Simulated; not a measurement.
# Pr2O6Be, r2SCAN: a self-consistent calculation at fixed positions

Program: an electronic-structure code (development build), plane waves with its own PAW datasets. The cell is a crystal's, with a point defect. It was generated, and needn't be a real material.

## Input

Lengths are in Å, energies in eV and positions fractional. Keys for the starting density, mixing and convergence are left out.

```yaml
crystal:
  lattice:
    - [2.723274, 1.289558, 4.231126]
    - [-2.509756, 1.277993, 4.103896]
    - [0.096744, -3.132154, 4.368024]
  atoms:
    - { symbol: Pr, position: [0.241924, 0.239613, 0.243129] }
    - { symbol: Pr, position: [0.745489, 0.733061, 0.764191] }
    - { symbol: O, position: [0.794023, 0.702571, 0.253854] }
    - { symbol: O, position: [0.254827, 0.7904, 0.709263] }
    - { symbol: O, position: [0.719041, 0.243249, 0.796544] }
    - { symbol: O, position: [0.210863, 0.291221, 0.746406] }
    - { symbol: O, position: [0.733337, 0.205685, 0.283721] }
    - { symbol: O, position: [0.283076, 0.740297, 0.212987] }
    - { symbol: Be, position: [0.005858, 0.008205, 0.990654] }
kpoints:
  mp_grid: { grid: [4, 5, 4], shift: [0.0, 0.0, 0.0] }
magnetization:
  spin_polarized: false
scf:
  occupations: { method: tetrahedron }
  lower_state_search: standard
hamiltonian:
  pseudopotentials: { kind: paw }
  xc: r2scan
basis:
  ecutwfc: 500
```

## Result

- Free energy: -17405.2266 eV per cell, -1933.9141 eV per atom (its zero depends on the PAW datasets)
- Valence electrons: 64
- k-points at the start of the run: 42
- Spin: not polarised

Electrons near each atom are the smooth valence density's integral over a sphere (radii in Å: Pr 1.40, O 0.95, Be 1.31). The spheres may overlap, only waves up to 11 Å⁻¹ are summed, and the values aren't ionic charges.

| Atom | Electrons |
|---|---|
| Pr 1 | 10.26 |
| Pr 2 | 10.26 |
| O 3 | 5.55 |
| O 4 | 5.58 |
| O 5 | 5.63 |
| O 6 | 5.60 |
| O 7 | 5.58 |
| O 8 | 5.62 |
| Be 9 | 3.50 |

Long-wave Fourier components of the smooth valence density, as its integral over the cell times exp(-iG·r), in electrons:

| h k l | d, Å | Re | Im |
|---|---|---|---|
| 0 0 1 | 4.279 | 2.05 | -0.08 |
| 1 0 0 | 4.244 | 0.99 | -0.09 |
| 1 1 1 | 4.218 | 1.86 | -0.04 |
| 0 1 0 | 4.111 | 0.32 | -0.13 |
| 1 0 1 | 3.818 | -4.04 | 0.58 |
| 0 1 1 | 3.679 | -3.82 | -0.84 |
| 1 1 0 | 3.470 | -3.27 | -0.89 |
| 1 1 2 | 2.686 | 1.77 | 0.10 |
| 1 -1 0 | 2.614 | 0.16 | -0.38 |
| 2 1 1 | 2.585 | 1.01 | 2.07 |
| 1 0 -1 | 2.568 | 0.64 | 0.66 |
| 0 1 -1 | 2.551 | 0.34 | 0.02 |
| 1 2 1 | 2.483 | 1.17 | 1.20 |
| 2 1 2 | 2.291 | 1.70 | 0.03 |

This state isn't known to be the ground state.
